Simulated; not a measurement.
# Cs4Ag2, r2SCAN: a self-consistent calculation at fixed positions

Program: an electronic-structure code (development build), plane waves with its own PAW datasets. The cell is a known structure type with other elements put in, at an estimated volume. It was generated, and needn't be a real material.

## Input

Lengths are in Å, energies in eV and positions fractional. Keys for the starting density, mixing and convergence are left out.

```yaml
crystal:
  lattice:
    - [0.0, 0.0, 6.313588]
    - [4.100483, -4.100483, 3.156794]
    - [4.100483, 4.100483, -3.156794]
  atoms:
    - { symbol: Cs, position: [0.6585, 0.5, 0.817] }
    - { symbol: Cs, position: [0.1585, 0.183, 0.5] }
    - { symbol: Cs, position: [0.3415, 0.5, 0.183] }
    - { symbol: Cs, position: [0.8415, 0.817, 0.5] }
    - { symbol: Ag, position: [0.25, 0.0, 0.0] }
    - { symbol: Ag, position: [0.75, 0.0, 0.0] }
kpoints:
  mp_grid: { grid: [4, 3, 3], shift: [0.0, 0.5, 0.5] }
magnetization:
  spin_polarized: false
scf:
  occupations: { method: fermi_dirac }
  lower_state_search: "off"
hamiltonian:
  pseudopotentials: { kind: paw }
  xc: r2scan
basis:
  ecutwfc: 500
```

## Result

- Free energy: -37948.9545 eV per cell, -6324.8257 eV per atom (its zero depends on the PAW datasets)
- Energy extrapolated to zero smearing: -37948.8806 eV per cell
- Valence electrons: 74
- k-points at the start of the run: 14
- Spin: not polarised

Electrons near each atom are the smooth valence density's integral over a sphere (radii in Å: Cs 1.40, Ag 1.40). The spheres may overlap, only waves up to 11 Å⁻¹ are summed, and the values aren't ionic charges.

| Atom | Electrons |
|---|---|
| Cs 1 | 6.72 |
| Cs 2 | 6.72 |
| Cs 3 | 6.72 |
| Cs 4 | 6.72 |
| Ag 5 | 18.08 |
| Ag 6 | 18.08 |

Long-wave Fourier components of the smooth valence density, as its integral over the cell times exp(-iG·r), in electrons:

| h k l | d, Å | Re | Im |
|---|---|---|---|
| 0 0 1 | 5.799 | 26.6 | 0.00 |
| 0 1 0 | 5.799 | 26.6 | 0.00 |
| 0 1 1 | 4.101 | 22.7 | 0.00 |
| 0 1 -1 | 4.101 | 22.7 | 0.00 |
| 1 0 1 | 3.171 | -10.1 | 0.00 |
| 1 0 -2 | 3.171 | 10.1 | 0.00 |
| 1 1 1 | 3.171 | 10.1 | 0.00 |
| 1 1 -2 | 3.171 | -10.1 | 0.00 |
| 1 2 0 | 3.171 | -10.1 | 0.00 |
| 1 2 -1 | 3.171 | 10.1 | 0.00 |
| 1 -1 0 | 3.171 | 10.1 | 0.00 |
| 1 -1 -1 | 3.171 | -10.1 | 0.00 |
| 2 1 -1 | 3.157 | -13.2 | 0.00 |
| 0 0 2 | 2.900 | 26.4 | 0.00 |

This state isn't known to be the ground state.
